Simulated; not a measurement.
# NiGa3, a composed functional: a self-consistent calculation at fixed positions

Program: an electronic-structure code (development build), plane waves with its own PAW datasets. The cell is a known structure type with other elements put in, then strained and with its atoms displaced. It was generated, and needn't be a real material.

## Input

Lengths are in Å, energies in eV and positions fractional. Keys for the starting density, mixing and convergence are left out.

```yaml
crystal:
  lattice:
    - [0.041467, 3.772771, 0.116286]
    - [3.707776, 0.041467, 0.045971]
    - [1.821129, 1.771807, -4.199235]
  atoms:
    - { symbol: Ni, position: [0.013538, 0.05192, 0.993653] }
    - { symbol: Ga, position: [0.508652, 0.485762, 0.005522] }
    - { symbol: Ga, position: [0.67974, 0.232, 0.635344] }
    - { symbol: Ga, position: [0.259486, 0.725, 0.521375] }
kpoints:
  mp_grid: { grid: [5, 5, 4], shift: [0.5, 0.5, 0.0] }
magnetization:
  spin_polarized: false
scf:
  occupations: { method: fermi_dirac }
  lower_state_search: "off"
hamiltonian:
  pseudopotentials: { kind: paw }
  xc: { exchange: r2scan, correlation: pbesol }
basis:
  ecutwfc: 500
```

## Result

- Free energy: -17234.7286 eV per cell, -4308.6821 eV per atom (its zero depends on the PAW datasets)
- Energy extrapolated to zero smearing: -17234.6977 eV per cell
- Valence electrons: 57
- k-points at the start of the run: 51
- Spin: not polarised

Electrons near each atom are the smooth valence density's integral over a sphere (radii in Å: Ni 1.38, Ga 1.40). The spheres may overlap, only waves up to 11 Å⁻¹ are summed, and the values aren't ionic charges.

| Atom | Electrons |
|---|---|
| Ni 1 | 17.70 |
| Ga 2 | 12.30 |
| Ga 3 | 12.44 |
| Ga 4 | 12.12 |

Long-wave Fourier components of the smooth valence density, as its integral over the cell times exp(-iG·r), in electrons:

| h k l | d, Å | Re | Im |
|---|---|---|---|
| 0 0 1 | 4.273 | 8.63 | 9.71 |
| 1 0 0 | 3.528 | -0.06 | -1.63 |
| 0 1 0 | 3.430 | 3.59 | -5.63 |
| 0 1 1 | 3.371 | 10.9 | -7.12 |
| 1 0 1 | 3.370 | 2.79 | 0.83 |
| 1 1 1 | 2.670 | 3.86 | -1.87 |
| 1 -1 0 | 2.615 | 4.51 | 0.94 |
| 1 0 -1 | 2.343 | 10.9 | 4.32 |
| 1 1 0 | 2.329 | 32.9 | 0.34 |
| 0 1 -1 | 2.285 | -0.84 | -8.18 |
| 1 -1 -1 | 2.257 | 29.2 | 7.82 |
| 0 1 2 | 2.233 | -3.11 | 4.71 |
| 1 0 2 | 2.207 | 8.64 | -3.90 |
| 1 -1 1 | 2.205 | 31.6 | -4.37 |

This state isn't known to be the ground state.
